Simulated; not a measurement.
# ScNi5, a composed functional: a self-consistent calculation at fixed positions

Program: an electronic-structure code (development build), plane waves with its own PAW datasets. The cell is a known structure type with other elements put in, at an estimated volume. It was generated, and needn't be a real material.

## Input

Lengths are in Å, energies in eV and positions fractional. Keys for the starting density, mixing and convergence are left out.

```yaml
crystal:
  lattice:
    - [4.72797, 0.0, 0.0]
    - [-2.363985, 4.094544, 0.0]
    - [0.0, 0.0, 3.818965]
  atoms:
    - { symbol: Sc, position: [0.0, 0.0, 0.0] }
    - { symbol: Ni, position: [0.3333, 0.6667, 0.0], spin: 2.0 }
    - { symbol: Ni, position: [0.6666, 0.3333, 0.0], spin: 2.0 }
    - { symbol: Ni, position: [0.5, 0.0, 0.5], spin: 2.0 }
    - { symbol: Ni, position: [0.5, 0.5, 0.5], spin: 2.0 }
    - { symbol: Ni, position: [0.0, 0.5, 0.5], spin: 2.0 }
kpoints:
  mp_grid: { grid: [5, 5, 5], shift: [0, 0, 0] }
magnetization:
  spin_polarized: true
scf:
  occupations: { method: gaussian, width: 0.0125 }
hamiltonian:
  pseudopotentials: { kind: paw }
  xc:
    exchange: hjs_pbesol
    correlation: pbesol
    exx: { coeff: 0.152, omega: 0.263 }
basis:
  ecutwfc: 420
```

## Result

- Free energy: -31166.1094 eV per cell, -5194.3516 eV per atom (its zero depends on the PAW datasets)
- Energy extrapolated to zero smearing: -31166.1094 eV per cell
- Valence electrons: 101
- k-points at the start of the run: 27
- Spin: collinear
- Total spin moment of the cell: about 2.1 μB

Electrons near each atom are the smooth valence density's integral over a sphere (radii in Å: Sc 1.40, Ni 1.38). The spheres may overlap, only waves up to 11 Å⁻¹ are summed, and the values aren't ionic charges. The spin moments are the program's own, from other spheres that don't overlap.

| Atom | Electrons | Spin moment, μB |
|---|---|---|
| Sc 1 | 9.49 | -0.13 |
| Ni 2 | 18.08 | 0.44 |
| Ni 3 | 18.08 | 0.44 |
| Ni 4 | 18.04 | 0.60 |
| Ni 5 | 18.04 | 0.60 |
| Ni 6 | 18.04 | 0.60 |

Long-wave Fourier components of the smooth valence density, as its integral over the cell times exp(-iG·r), in electrons:

| h k l | d, Å | Re | Im |
|---|---|---|---|
| 0 1 0 | 4.095 | -22.9 | 0.00 |
| 1 0 0 | 4.095 | -22.9 | 0.00 |
| 1 -1 0 | 4.095 | -22.9 | 0.00 |
| 0 0 1 | 3.819 | -7.46 | 0.00 |
| 0 1 1 | 2.793 | 5.86 | 0.00 |
| 0 1 -1 | 2.793 | 5.86 | 0.00 |
| 1 0 1 | 2.793 | 5.86 | 0.00 |
| 1 0 -1 | 2.793 | 5.86 | 0.00 |
| 1 -1 1 | 2.793 | 5.86 | 0.00 |
| 1 -1 -1 | 2.793 | 5.86 | 0.00 |
| 1 1 0 | 2.364 | 16.7 | 0.01 |
| 1 -2 0 | 2.364 | 16.7 | 0.01 |
| 2 -1 0 | 2.364 | 16.7 | 0.01 |
| 0 2 0 | 2.047 | 25.4 | 0.00 |

This state isn't known to be the ground state.
